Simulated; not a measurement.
# Zn13Fe, PBE: a self-consistent calculation at fixed positions

Program: an electronic-structure code (development build), plane waves with its own PAW datasets. The cell is strained, with displaced atoms. It was generated, and needn't be a real material.

## Input

Lengths are in Å, energies in eV and positions fractional. Keys for the starting density, mixing and convergence are left out.

```yaml
crystal:
  lattice:
    - [3.612812, 3.55577, 4.064201]
    - [3.710976, -3.817238, 4.222071]
    - [3.0216, 0.044211, -4.081326]
  atoms:
    - { symbol: Zn, position: [0.971589, 0.019286, 0.031424] }
    - { symbol: Fe, position: [0.962621, 0.020775, 0.446444] }
    - { symbol: Zn, position: [0.55526, 0.631317, 0.865726] }
    - { symbol: Zn, position: [0.405551, 0.379025, 0.090775] }
    - { symbol: Zn, position: [0.225167, 0.255111, 0.385136] }
    - { symbol: Zn, position: [0.792599, 0.765939, 0.609962] }
    - { symbol: Zn, position: [0.348454, 0.771695, 0.364568] }
    - { symbol: Zn, position: [0.218482, 0.626462, 0.659332] }
    - { symbol: Zn, position: [0.667845, 0.15308, 0.678041] }
    - { symbol: Zn, position: [0.766588, 0.325845, 0.266564] }
    - { symbol: Zn, position: [0.336169, 0.97053, 0.737614] }
    - { symbol: Zn, position: [0.01216, 0.619187, 0.293341] }
    - { symbol: Zn, position: [0.638601, 0.031027, 0.182511] }
    - { symbol: Zn, position: [0.001197, 0.329175, 0.78992] }
kpoints:
  mp_grid: { grid: [3, 3, 4], shift: [0.5, 0.5, 0.0] }
magnetization:
  spin_polarized: false
scf:
  occupations: { method: fermi_dirac }
  lower_state_search: "off"
hamiltonian:
  pseudopotentials: { kind: paw }
  xc: pbe
basis:
  ecutwfc: 420
```

## Result

- Free energy: -47622.5616 eV per cell, -3401.6115 eV per atom (its zero depends on the PAW datasets)
- Energy extrapolated to zero smearing: -47622.5000 eV per cell
- Valence electrons: 172
- k-points at the start of the run: 19
- Spin: not polarised

Electrons near each atom are the smooth valence density's integral over a sphere (radii in Å: Zn 1.40, Fe 1.40). The spheres may overlap, only waves up to 11 Å⁻¹ are summed, and the values aren't ionic charges.

| Atom | Electrons |
|---|---|
| Zn 1 | 11.82 |
| Fe 2 | 16.47 |
| Zn 3 | 11.38 |
| Zn 4 | 11.51 |
| Zn 5 | 11.38 |
| Zn 6 | 11.52 |
| Zn 7 | 11.58 |
| Zn 8 | 11.78 |
| Zn 9 | 11.56 |
| Zn 10 | 11.70 |
| Zn 11 | 11.67 |
| Zn 12 | 11.76 |
| Zn 13 | 11.66 |
| Zn 14 | 11.27 |

Long-wave Fourier components of the smooth valence density, as its integral over the cell times exp(-iG·r), in electrons:

| h k l | d, Å | Re | Im |
|---|---|---|---|
| 0 1 0 | 6.221 | 14.2 | -5.09 |
| 1 0 0 | 5.962 | 11.0 | 1.56 |
| 1 1 0 | 5.404 | 16.8 | 8.27 |
| 0 0 1 | 4.967 | -18.1 | -3.93 |
| 0 1 -1 | 4.145 | 2.22 | -10.5 |
| 1 1 -1 | 4.106 | -12.2 | 2.79 |
| 1 0 -1 | 4.036 | -18.6 | 12.6 |
| 1 -1 0 | 3.683 | -2.52 | 18.5 |
| 0 1 1 | 3.662 | -19.4 | -11.3 |
| 1 0 1 | 3.628 | -13.7 | -0.73 |
| 1 1 1 | 3.329 | 18.9 | -9.13 |
| 1 2 0 | 3.296 | 14.7 | -0.14 |
| 2 1 0 | 3.179 | -7.06 | 6.97 |
| 0 2 0 | 3.111 | -2.01 | -11.7 |

This state isn't known to be the ground state.
